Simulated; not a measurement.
# CeSi6, r2SCAN: a self-consistent calculation at fixed positions

Program: an electronic-structure code (development build), plane waves with its own PAW datasets. The cell is a known structure type with other elements put in, at an estimated volume. It was generated, and needn't be a real material.

## Input

Lengths are in Å, energies in eV and positions fractional. Keys for the starting density, mixing and convergence are left out.

```yaml
crystal:
  lattice:
    - [5.192296, 0.0, 0.0]
    - [0.0, 5.192296, 0.0]
    - [0.0, 0.0, 5.192296]
  atoms:
    - { symbol: Ce, position: [0.0, 0.0, 0.0] }
    - { symbol: Si, position: [0.5, 0.5, 0.2] }
    - { symbol: Si, position: [0.5, 0.5, 0.8] }
    - { symbol: Si, position: [0.2, 0.5, 0.5] }
    - { symbol: Si, position: [0.8, 0.5, 0.5] }
    - { symbol: Si, position: [0.5, 0.2, 0.5] }
    - { symbol: Si, position: [0.5, 0.8, 0.5] }
kpoints:
  mp_grid: { grid: [4, 4, 4], shift: [0.5, 0.5, 0.5] }
magnetization:
  spin_polarized: false
scf:
  occupations: { method: fermi_dirac }
  lower_state_search: standard
hamiltonian:
  pseudopotentials: { kind: paw }
  xc: r2scan
basis:
  ecutwfc: 500
```

## Result

- Free energy: -10415.2884 eV per cell, -1487.8983 eV per atom (its zero depends on the PAW datasets)
- Energy extrapolated to zero smearing: -10415.1034 eV per cell
- Valence electrons: 36
- k-points at the start of the run: 32 (the crystal's symmetry wasn't imposed)
- Spin: not polarised

Electrons near each atom are the smooth valence density's integral over a sphere (radii in Å: Ce 1.40, Si 1.40). The spheres may overlap, only waves up to 11 Å⁻¹ are summed, and the values aren't ionic charges.

| Atom | Electrons |
|---|---|
| Ce 1 | 9.16 |
| Si 2 | 4.37 |
| Si 3 | 4.37 |
| Si 4 | 4.37 |
| Si 5 | 4.37 |
| Si 6 | 4.37 |
| Si 7 | 4.37 |

Long-wave Fourier components of the smooth valence density, as its integral over the cell times exp(-iG·r), in electrons:

| h k l | d, Å | Re | Im |
|---|---|---|---|
| 0 0 1 | 5.192 | -0.76 | 0.00 |
| 0 1 0 | 5.192 | -0.76 | 0.00 |
| 1 0 0 | 5.192 | -0.76 | 0.00 |
| 0 1 1 | 3.671 | 7.34 | 0.00 |
| 0 1 -1 | 3.671 | 7.34 | 0.00 |
| 1 0 1 | 3.671 | 7.34 | 0.00 |
| 1 0 -1 | 3.671 | 7.34 | 0.00 |
| 1 1 0 | 3.671 | 7.34 | 0.00 |
| 1 -1 0 | 3.671 | 7.34 | 0.00 |
| 1 1 1 | 2.998 | 6.44 | 0.00 |
| 1 1 -1 | 2.998 | 6.44 | 0.00 |
| 1 -1 1 | 2.998 | 6.44 | 0.00 |
| 1 -1 -1 | 2.998 | 6.44 | 0.00 |
| 0 0 2 | 2.596 | 5.31 | 0.00 |

This state isn't known to be the ground state.
